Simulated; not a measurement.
# KCdI3, r2SCANh: a self-consistent calculation at fixed positions

Program: an electronic-structure code (development build), plane waves with its own PAW datasets. The cell is a known structure type with other elements put in, then strained and with its atoms displaced. It was generated, and needn't be a real material.

## Input

Lengths are in Å, energies in eV and positions fractional. Keys for the starting density, mixing and convergence are left out.

```yaml
crystal:
  lattice:
    - [5.278118, -0.023424, -0.007283]
    - [-0.023424, 5.206824, 0.006219]
    - [-0.007283, 0.006219, 5.17926]
  atoms:
    - { symbol: K, position: [0.506216, 0.530405, 0.528213] }
    - { symbol: Cd, position: [0.997811, 0.989609, 0.962048] }
    - { symbol: I, position: [0.491128, 0.984373, 0.981869] }
    - { symbol: I, position: [0.997234, 0.503121, 0.968763] }
    - { symbol: I, position: [0.994916, 0.002773, 0.512491] }
kpoints:
  mp_grid: { grid: [2, 2, 2], shift: [0, 0, 0] }
magnetization:
  spin_polarized: false
scf:
  occupations: { method: fermi_dirac }
hamiltonian:
  pseudopotentials: { kind: paw }
  xc: r2scanh
basis:
  ecutwfc: 500
```

## Result

The hybrid ran on the mesh above. Its free energy and density were then corrected to a 4×4×4 mesh, by adding the change that an r2SCAN run showed between the two meshes.

- Free energy: -32395.8522 eV per cell, -6479.1704 eV per atom (its zero depends on the PAW datasets)
- Valence electrons: 80
- k-points at the start of the run: 8
- Spin: not polarised

Electrons near each atom are the smooth valence density's integral over a sphere (radii in Å: K 1.40, Cd 1.40, I 1.40). The spheres may overlap, only waves up to 11 Å⁻¹ are summed, and the values aren't ionic charges.

| Atom | Electrons |
|---|---|
| K 1 | 7.83 |
| Cd 2 | 19.30 |
| I 3 | 15.35 |
| I 4 | 15.38 |
| I 5 | 15.46 |

Long-wave Fourier components of the smooth valence density, as its integral over the cell times exp(-iG·r), in electrons:

| h k l | d, Å | Re | Im |
|---|---|---|---|
| 1 0 0 | 5.278 | 24.2 | 0.43 |
| 0 1 0 | 5.207 | 24.2 | 3.88 |
| 0 0 1 | 5.179 | 23.4 | 10.8 |
| 1 -1 0 | 3.723 | 8.97 | 0.77 |
| 1 0 -1 | 3.702 | 8.50 | -5.30 |
| 1 0 1 | 3.692 | 8.32 | 3.56 |
| 1 1 0 | 3.690 | 8.96 | -1.79 |
| 0 1 1 | 3.676 | 7.88 | 3.93 |
| 0 1 -1 | 3.668 | 9.06 | -1.05 |
| 1 -1 -1 | 3.028 | -22.3 | -3.64 |
| 1 -1 1 | 3.018 | -22.1 | -0.14 |
| 1 1 -1 | 3.006 | -22.0 | -1.25 |
| 1 1 1 | 3.005 | -21.8 | 2.23 |
| 2 0 0 | 2.639 | 43.6 | 1.88 |

This state isn't known to be the ground state.
